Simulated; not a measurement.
# Cu4Fe4S8RbHgN3O6, r2SCAN: a self-consistent calculation at fixed positions

Program: an electronic-structure code (development build), plane waves with its own PAW datasets. The cell is a stack of two films. It was generated, and needn't be a real material.

## Input

Lengths are in Å, energies in eV and positions fractional. Keys for the starting density, mixing and convergence are left out.

```yaml
crystal:
  lattice:
    - [5.170436, -0.006575, -0.002069]
    - [-0.006575, 5.119911, -0.045906]
    - [-0.0063, -0.139757, 15.935952]
  atoms:
    - { symbol: Cu, position: [0.549123, 0.622408, 0.278664] }
    - { symbol: Cu, position: [0.558303, 0.623189, 0.583689] }
    - { symbol: Cu, position: [0.046507, 0.111147, 0.275457] }
    - { symbol: Cu, position: [0.047857, 0.107532, 0.586876] }
    - { symbol: Fe, position: [0.053525, 0.616951, 0.120965] }
    - { symbol: Fe, position: [0.061432, 0.610017, 0.434359] }
    - { symbol: Fe, position: [0.549146, 0.116565, 0.12377] }
    - { symbol: Fe, position: [0.560569, 0.102659, 0.424323] }
    - { symbol: S, position: [0.810514, 0.855658, 0.029991] }
    - { symbol: S, position: [0.79643, 0.874106, 0.333545] }
    - { symbol: S, position: [0.802284, 0.355322, 0.219629] }
    - { symbol: S, position: [0.804916, 0.357526, 0.525949] }
    - { symbol: S, position: [0.311785, 0.361065, 0.031416] }
    - { symbol: S, position: [0.312517, 0.362763, 0.338355] }
    - { symbol: S, position: [0.320265, 0.866929, 0.215895] }
    - { symbol: S, position: [0.312319, 0.87519, 0.536672] }
    - { symbol: Rb, position: [0.593687, 0.30902, 0.748252] }
    - { symbol: Hg, position: [0.083239, 0.825587, 0.921736] }
    - { symbol: "N", position: [0.07568, 0.816674, 0.750789] }
    - { symbol: "N", position: [0.585576, 0.812424, 0.927749] }
    - { symbol: "N", position: [0.075426, 0.328632, 0.920545] }
    - { symbol: O, position: [0.837719, 0.816134, 0.750795] }
    - { symbol: O, position: [0.352706, 0.830456, 0.754227] }
    - { symbol: O, position: [0.586143, 0.572808, 0.926207] }
    - { symbol: O, position: [0.594463, 0.088951, 0.927437] }
    - { symbol: O, position: [0.090698, 0.310391, 0.835569] }
    - { symbol: O, position: [0.086092, 0.316609, 0.670405] }
kpoints:
  mp_grid: { grid: [4, 4, 2], shift: [0.0, 0.0, 0.0] }
magnetization:
  spin_polarized: false
scf:
  occupations: { method: fermi_dirac }
  lower_state_search: "off"
hamiltonian:
  pseudopotentials: { kind: paw }
  xc: r2scan
basis:
  ecutwfc: 500
```

## Result

- Free energy: -73355.9020 eV per cell, -2716.8853 eV per atom (its zero depends on the PAW datasets)
- Energy extrapolated to zero smearing: -73355.4958 eV per cell
- Valence electrons: 268
- k-points at the start of the run: 20
- Spin: not polarised

Electrons near each atom are the smooth valence density's integral over a sphere (radii in Å: Cu 1.40, Fe 1.40, S 1.32, Rb 1.40, Hg 1.40, N 1.02, O 0.95). The spheres may overlap, only waves up to 11 Å⁻¹ are summed, and the values aren't ionic charges.

| Atom | Electrons |
|---|---|
| Cu 1 | 19.92 |
| Cu 2 | 18.97 |
| Cu 3 | 19.82 |
| Cu 4 | 19.81 |
| Fe 5 | 15.48 |
| Fe 6 | 15.32 |
| Fe 7 | 15.56 |
| Fe 8 | 15.54 |
| S 9 | 5.62 |
| S 10 | 5.91 |
| S 11 | 5.76 |
| S 12 | 5.69 |
| S 13 | 5.25 |
| S 14 | 5.72 |
| S 15 | 5.79 |
| S 16 | 5.89 |
| Rb 17 | 7.50 |
| Hg 18 | 18.69 |
| N 19 | 5.45 |
| N 20 | 5.70 |
| N 21 | 4.87 |
| O 22 | 5.89 |
| O 23 | 5.52 |
| O 24 | 5.94 |
| O 25 | 5.61 |
| O 26 | 5.71 |
| O 27 | 5.58 |

Long-wave Fourier components of the smooth valence density, as its integral over the cell times exp(-iG·r), in electrons:

| h k l | d, Å | Re | Im |
|---|---|---|---|
| 0 0 1 | 15.934 | -11.1 | -19.9 |
| 0 0 2 | 7.967 | 0.84 | 2.97 |
| 0 0 3 | 5.311 | 1.09 | 37.1 |
| 1 0 0 | 5.170 | 11.9 | -4.90 |
| 0 1 0 | 5.119 | 9.71 | 13.4 |
| 1 0 -1 | 4.919 | 0.05 | -14.3 |
| 1 0 1 | 4.917 | 9.89 | 7.33 |
| 0 1 -1 | 4.899 | 10.6 | 8.86 |
| 0 1 1 | 4.849 | -0.49 | 13.4 |
| 0 1 -2 | 4.342 | 9.95 | 2.14 |
| 1 0 -2 | 4.339 | -0.70 | -2.90 |
| 1 0 2 | 4.335 | 2.57 | 2.77 |
| 0 1 2 | 4.272 | -10.7 | 12.0 |
| 0 0 4 | 3.983 | -8.54 | -4.44 |

This state isn't known to be the ground state.
